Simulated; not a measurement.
# Cr2AlB2, a composed functional: a self-consistent calculation at fixed positions

Program: an electronic-structure code (development build), plane waves with its own PAW datasets. The cell is strained, with displaced atoms. It was generated, and needn't be a real material.

## Input

Lengths are in Å, energies in eV and positions fractional. Keys for the starting density, mixing and convergence are left out.

```yaml
crystal:
  lattice:
    - [2.802485, -0.005922, 0.064162]
    - [1.412383, -5.632409, -0.106562]
    - [-0.064821, -0.074457, -2.956808]
  atoms:
    - { symbol: Cr, position: [0.114878, 0.728641, 0.979375] }
    - { symbol: Cr, position: [0.899672, 0.279439, 0.034671] }
    - { symbol: Al, position: [0.464361, 0.995963, 0.516283] }
    - { symbol: B, position: [0.297665, 0.407403, 0.559935] }
    - { symbol: B, position: [0.796173, 0.568744, 0.451378] }
kpoints:
  mp_grid: { grid: [7, 3, 6], shift: [0.5, 0.5, 0.5] }
magnetization:
  spin_polarized: false
scf:
  occupations: { method: fermi_dirac }
  lower_state_search: "off"
hamiltonian:
  pseudopotentials: { kind: paw }
  xc: { exchange: { b88: 0.29, slater: 0.71 }, correlation: pbesol }
basis:
  ecutwfc: 420
```

## Result

- Free energy: -7467.7715 eV per cell, -1493.5543 eV per atom (its zero depends on the PAW datasets)
- Energy extrapolated to zero smearing: -7467.7088 eV per cell
- Valence electrons: 37
- k-points at the start of the run: 63
- Spin: not polarised

Electrons near each atom are the smooth valence density's integral over a sphere (radii in Å: Cr 1.40, Al 1.40, B 1.15). The spheres may overlap, only waves up to 11 Å⁻¹ are summed, and the values aren't ionic charges.

| Atom | Electrons |
|---|---|
| Cr 1 | 14.14 |
| Cr 2 | 14.27 |
| Al 3 | 2.80 |
| B 4 | 3.61 |
| B 5 | 3.61 |

Long-wave Fourier components of the smooth valence density, as its integral over the cell times exp(-iG·r), in electrons:

| h k l | d, Å | Re | Im |
|---|---|---|---|
| 0 1 0 | 5.624 | -6.17 | -0.17 |
| 0 0 1 | 2.952 | 15.3 | -0.66 |
| 0 2 0 | 2.812 | -15.3 | 1.12 |
| 1 1 0 | 2.721 | 7.08 | -0.45 |
| 1 0 0 | 2.714 | 13.4 | -0.72 |
| 0 1 1 | 2.669 | -3.66 | 0.52 |
| 0 1 -1 | 2.562 | 1.44 | 0.12 |
| 1 2 0 | 2.250 | -12.4 | 1.12 |
| 1 -1 0 | 2.237 | -10.3 | -0.07 |
| 0 2 1 | 2.089 | -13.0 | 1.02 |
| 1 0 -1 | 2.056 | 8.31 | 0.10 |
| 1 1 -1 | 2.033 | 9.27 | -0.46 |
| 0 2 -1 | 1.987 | -12.9 | 0.06 |
| 1 1 1 | 1.970 | 4.32 | -0.57 |

This state isn't known to be the ground state.
